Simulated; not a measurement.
# N2Nb2Cr2, a composed functional: a self-consistent calculation at fixed positions

Program: an electronic-structure code (development build), plane waves with its own PAW datasets. The cell is strained, with displaced atoms. It was generated, and needn't be a real material.

## Input

Lengths are in Å, energies in eV and positions fractional. Keys for the starting density, mixing and convergence are left out.

```yaml
crystal:
  lattice:
    - [3.027803, -0.03906, -0.043768]
    - [-0.03906, 3.069864, -0.059961]
    - [-0.106516, -0.145924, 7.46808]
  atoms:
    - { symbol: "N", position: [0.008702, 0.487377, 0.35799] }
    - { symbol: "N", position: [0.523384, 0.012399, 0.6497] }
    - { symbol: Nb, position: [0.996912, 0.494457, 0.665227] }
    - { symbol: Nb, position: [0.499367, 0.022839, 0.337245] }
    - { symbol: Cr, position: [0.014556, 0.516502, 0.090986] }
    - { symbol: Cr, position: [0.482269, 0.014169, 0.907252] }
kpoints:
  mp_grid: { grid: [4, 4, 2], shift: [0, 0, 0] }
magnetization:
  spin_polarized: false
scf:
  occupations: { method: fermi_dirac }
hamiltonian:
  pseudopotentials: { kind: paw }
  xc:
    exchange: pbe
    correlation: pbe
    exx: { coeff: 0.167, omega: 0.161 }
basis:
  ecutwfc: 420
```

## Result

The hybrid ran on the mesh above. Its free energy and density were then corrected to a 6×6×3 mesh, by adding the change that a PBE run showed between the two meshes.

- Free energy: -16631.8655 eV per cell, -2771.9776 eV per atom (its zero depends on the PAW datasets)
- Valence electrons: 64
- k-points at the start of the run: 20
- Spin: not polarised

Electrons near each atom are the smooth valence density's integral over a sphere (radii in Å: N 1.02, Nb 1.40, Cr 1.40). The spheres may overlap, only waves up to 11 Å⁻¹ are summed, and the values aren't ionic charges.

| Atom | Electrons |
|---|---|
| N 1 | 5.15 |
| N 2 | 5.17 |
| Nb 3 | 11.72 |
| Nb 4 | 11.69 |
| Cr 5 | 13.75 |
| Cr 6 | 13.85 |

Long-wave Fourier components of the smooth valence density, as the integral over the cell of the density times exp(-iG·r), in electrons:

| h k l | d, Å | Re | Im |
|---|---|---|---|
| 0 0 1 | 7.461 | 4.34 | 0.35 |
| 0 0 2 | 3.731 | -1.20 | 0.31 |
| 0 1 0 | 3.067 | -0.06 | -1.65 |
| 1 0 0 | 3.026 | 0.05 | -1.52 |
| 0 1 -1 | 2.877 | -0.32 | -3.00 |
| 1 0 -1 | 2.833 | 0.56 | 2.21 |
| 0 1 1 | 2.798 | 0.39 | 5.08 |
| 1 0 1 | 2.776 | -0.54 | -5.74 |
| 0 0 3 | 2.487 | 13.2 | -0.67 |
| 0 1 -2 | 2.417 | -2.16 | -17.4 |
| 1 0 -2 | 2.385 | -0.53 | 17.0 |
| 0 1 2 | 2.325 | 1.58 | 17.7 |
| 1 0 2 | 2.317 | 1.04 | -17.9 |
| 1 -1 0 | 2.183 | -27.5 | -1.60 |

This state isn't known to be the ground state. Spin polarisation was switched off, and a magnetic state may lie much lower.
